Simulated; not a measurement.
# SnSrLi2Cr4, LDA +U: a self-consistent calculation at fixed positions

Program: an electronic-structure code (development build), plane waves with its own PAW datasets. The cell is a known structure type with other elements put in, at an estimated volume. It was generated, and needn't be a real material.

## Input

Lengths are in Å, energies in eV and positions fractional. Keys for the starting density, mixing and convergence are left out.

```yaml
crystal:
  lattice:
    - [-3.045754, 3.045754, 3.621607]
    - [3.045754, -3.045754, 3.621607]
    - [3.045754, 3.045754, -3.621607]
  atoms:
    - { symbol: Sn, position: [0.0, 0.0, 0.0] }
    - { symbol: Sr, position: [0.5, 0.5, 0.0] }
    - { symbol: Li, position: [0.25, 0.75, 0.5] }
    - { symbol: Li, position: [0.75, 0.25, 0.5] }
    - { symbol: Cr, position: [0.03526, 0.03526, 0.4132] }
    - { symbol: Cr, position: [0.96474, 0.37794, 0.0] }
    - { symbol: Cr, position: [0.62206, 0.62206, 0.5868] }
    - { symbol: Cr, position: [0.37794, 0.96474, 0.0] }
kpoints:
  mp_grid: { grid: [4, 4, 4], shift: [0.5, 0.5, 0.5] }
magnetization:
  spin_polarized: false
scf:
  occupations: { method: fermi_dirac }
  lower_state_search: "off"
hamiltonian:
  pseudopotentials: { kind: paw }
  xc: lda
  hubbard:
    projectors: all-electron-ortho-atomic
    sites: [{ species: Cr, l: d, u_eff: 1.91 }]
basis:
  ecutwfc: 420
```

## Result

- Free energy: -22991.2216 eV per cell, -2873.9027 eV per atom (its zero depends on the PAW datasets)
- Energy extrapolated to zero smearing: -22990.9799 eV per cell
- Valence electrons: 86
- k-points at the start of the run: 11
- Spin: not polarised

Electrons near each atom are the smooth valence density's integral over a sphere (radii in Å: Sn 1.40, Sr 1.40, Li 1.40, Cr 1.40). The spheres may overlap, only waves up to 11 Å⁻¹ are summed, and the values aren't ionic charges.

| Atom | Electrons |
|---|---|
| Sn 1 | 13.45 |
| Sr 2 | 8.39 |
| Li 3 | 3.49 |
| Li 4 | 3.49 |
| Cr 5 | 13.49 |
| Cr 6 | 13.49 |
| Cr 7 | 13.49 |
| Cr 8 | 13.49 |

Eigenvalues of the Hubbard occupation matrices (for one spin):

- Cr 5 3d: 0.37 0.45 0.55 0.70 0.77
- Cr 6 3d: 0.37 0.45 0.55 0.70 0.77
- Cr 7 3d: 0.37 0.45 0.55 0.70 0.77
- Cr 8 3d: 0.37 0.45 0.55 0.70 0.77

Long-wave Fourier components of the smooth valence density, as its integral over the cell times exp(-iG·r), in electrons:

| h k l | d, Å | Re | Im |
|---|---|---|---|
| 0 1 0 | 4.662 | 9.93 | 0.00 |
| 0 1 -1 | 4.662 | 9.93 | 0.00 |
| 1 0 0 | 4.662 | 9.93 | 0.00 |
| 1 0 -1 | 4.662 | 9.93 | 0.00 |
| 0 0 1 | 4.307 | 15.8 | 0.00 |
| 1 -1 0 | 4.307 | 15.8 | 0.00 |
| 1 1 -1 | 3.622 | -12.3 | 0.00 |
| 1 -1 1 | 3.046 | -15.4 | 0.00 |
| 1 -1 -1 | 3.046 | -15.4 | 0.00 |
| 2 0 -1 | 2.772 | 13.9 | 27.6 |
| 0 2 -1 | 2.772 | 13.9 | 27.6 |
| 1 1 0 | 2.772 | 13.9 | -27.6 |
| 1 1 -2 | 2.772 | 13.9 | -27.6 |
| 2 -1 -1 | 2.550 | -0.41 | 14.7 |

This state isn't known to be the ground state.
